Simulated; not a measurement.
# PbMgS4Li2, r2SCAN: a self-consistent calculation at fixed positions

Program: an electronic-structure code (development build), plane waves with its own PAW datasets. The cell is a known structure type with other elements put in, at an estimated volume. It was generated, and needn't be a real material.

## Input

Lengths are in Å, energies in eV and positions fractional. Keys for the starting density, mixing and convergence are left out.

```yaml
crystal:
  lattice:
    - [-3.218676, 3.218676, 3.829555]
    - [3.218676, -3.218676, 3.829555]
    - [3.218676, 3.218676, -3.829555]
  atoms:
    - { symbol: Pb, position: [0.0, 0.0, 0.0] }
    - { symbol: Mg, position: [0.5, 0.5, 0.0] }
    - { symbol: S, position: [0.4654, 0.4654, 0.606] }
    - { symbol: S, position: [0.5346, 0.1406, 0.0] }
    - { symbol: S, position: [0.8594, 0.8594, 0.394] }
    - { symbol: S, position: [0.1406, 0.5346, 0.0] }
    - { symbol: Li, position: [0.75, 0.25, 0.5] }
    - { symbol: Li, position: [0.25, 0.75, 0.5] }
kpoints:
  mp_grid: { grid: [4, 4, 4], shift: [0.0, 0.0, 0.0] }
magnetization:
  spin_polarized: false
scf:
  occupations: { method: fermi_dirac }
  lower_state_search: "off"
hamiltonian:
  pseudopotentials: { kind: paw }
  xc: r2scan
basis:
  ecutwfc: 500
```

## Result

- Free energy: -17886.0997 eV per cell, -2235.7625 eV per atom (its zero depends on the PAW datasets)
- Energy extrapolated to zero smearing: -17885.9659 eV per cell
- Valence electrons: 54
- k-points at the start of the run: 13
- Spin: not polarised

Electrons near each atom are the smooth valence density's integral over a sphere (radii in Å: Pb 1.40, Mg 1.40, S 1.32, Li 1.40). The spheres may overlap, only waves up to 11 Å⁻¹ are summed, and the values aren't ionic charges.

| Atom | Electrons |
|---|---|
| Pb 1 | 11.74 |
| Mg 2 | 9.99 |
| S 3 | 5.33 |
| S 4 | 5.33 |
| S 5 | 5.33 |
| S 6 | 5.33 |
| Li 7 | 2.89 |
| Li 8 | 2.89 |

Long-wave Fourier components of the smooth valence density, as its integral over the cell times exp(-iG·r), in electrons:

| h k l | d, Å | Re | Im |
|---|---|---|---|
| 1 0 -1 | 4.928 | -1.01 | 0.00 |
| 0 1 0 | 4.928 | -1.01 | 0.00 |
| 0 1 -1 | 4.928 | -1.01 | 0.00 |
| 1 0 0 | 4.928 | -1.01 | 0.00 |
| 1 -1 0 | 4.552 | 15.8 | 0.00 |
| 0 0 1 | 4.552 | 15.8 | 0.00 |
| 1 1 -1 | 3.830 | 6.03 | 0.00 |
| 1 -1 -1 | 3.219 | 9.68 | 0.00 |
| 1 -1 1 | 3.219 | 9.68 | 0.00 |
| 0 2 -1 | 2.930 | 17.5 | -8.13 |
| 1 1 -2 | 2.930 | 17.5 | 8.13 |
| 2 0 -1 | 2.930 | 17.5 | -8.13 |
| 1 1 0 | 2.930 | 17.5 | 8.13 |
| 1 0 -2 | 2.695 | 1.04 | -4.28 |

This state isn't known to be the ground state.
